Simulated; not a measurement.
# Rb2Au2Te2, a composed functional: a self-consistent calculation at fixed positions

Program: an electronic-structure code (development build), plane waves with its own PAW datasets. The cell is a known structure type with other elements put in, then strained and with its atoms displaced. It was generated, and needn't be a real material.

## Input

Lengths are in Å, energies in eV and positions fractional. Keys for the starting density, mixing and convergence are left out.

```yaml
crystal:
  lattice:
    - [6.02636, -0.007386, -0.03383]
    - [-0.006335, 5.159736, 0.050263]
    - [-0.039065, 0.067671, 7.001517]
  atoms:
    - { symbol: Rb, position: [0.244066, 0.505805, 0.688909] }
    - { symbol: Rb, position: [0.727429, 0.544661, 0.302225] }
    - { symbol: Au, position: [0.992529, 0.027921, 0.003915] }
    - { symbol: Au, position: [0.49421, 0.060711, 0.008065] }
    - { symbol: Te, position: [0.273129, 0.975525, 0.297786] }
    - { symbol: Te, position: [0.756645, 0.93908, 0.687296] }
kpoints:
  mp_grid: { grid: [3, 4, 3], shift: [0.5, 0.5, 0.5] }
magnetization:
  spin_polarized: false
scf:
  occupations: { method: cold, width: 0.1059 }
  lower_state_search: "off"
hamiltonian:
  pseudopotentials: { kind: paw }
  xc:
    exchange: { pbe: { weight: 1.0, kappa: 1.136, mu: 0.1844 } }
    correlation: { pbe: { weight: 1.0, beta: 0.0446 } }
basis:
  ecutwfc: 420
```

## Result

- Free energy: -46675.4925 eV per cell, -7779.2488 eV per atom (its zero depends on the PAW datasets)
- Energy extrapolated to zero smearing: -46675.4925 eV per cell
- Valence electrons: 88
- k-points at the start of the run: 18
- Spin: not polarised

Electrons near each atom are the smooth valence density's integral over a sphere (radii in Å: Rb 1.40, Au 1.40, Te 1.40). The spheres may overlap, only waves up to 11 Å⁻¹ are summed, and the values aren't ionic charges.

| Atom | Electrons |
|---|---|
| Rb 1 | 7.46 |
| Rb 2 | 7.47 |
| Au 3 | 17.84 |
| Au 4 | 17.89 |
| Te 5 | 14.25 |
| Te 6 | 14.14 |

Long-wave Fourier components of the smooth valence density, as the integral over the cell of the density times exp(-iG·r), in electrons:

| h k l | d, Å | Re | Im |
|---|---|---|---|
| 0 0 1 | 7.000 | 19.6 | -1.88 |
| 1 0 0 | 6.026 | -2.16 | 0.28 |
| 0 1 0 | 5.159 | 42.8 | 0.19 |
| 1 0 -1 | 4.592 | 12.5 | -4.30 |
| 1 0 1 | 4.542 | -11.4 | 2.99 |
| 0 1 1 | 4.192 | 22.8 | -13.0 |
| 0 1 -1 | 4.115 | 25.4 | -8.52 |
| 1 -1 0 | 3.923 | 4.08 | -2.65 |
| 1 1 0 | 3.915 | -3.76 | 2.36 |
| 0 0 2 | 3.500 | 2.45 | -4.00 |
| 1 -1 -1 | 3.455 | 26.8 | -8.59 |
| 1 1 1 | 3.428 | -25.6 | -0.64 |
| 1 1 -1 | 3.406 | 29.9 | 4.16 |
| 1 -1 1 | 3.391 | -27.3 | 1.49 |

This state isn't known to be the ground state.
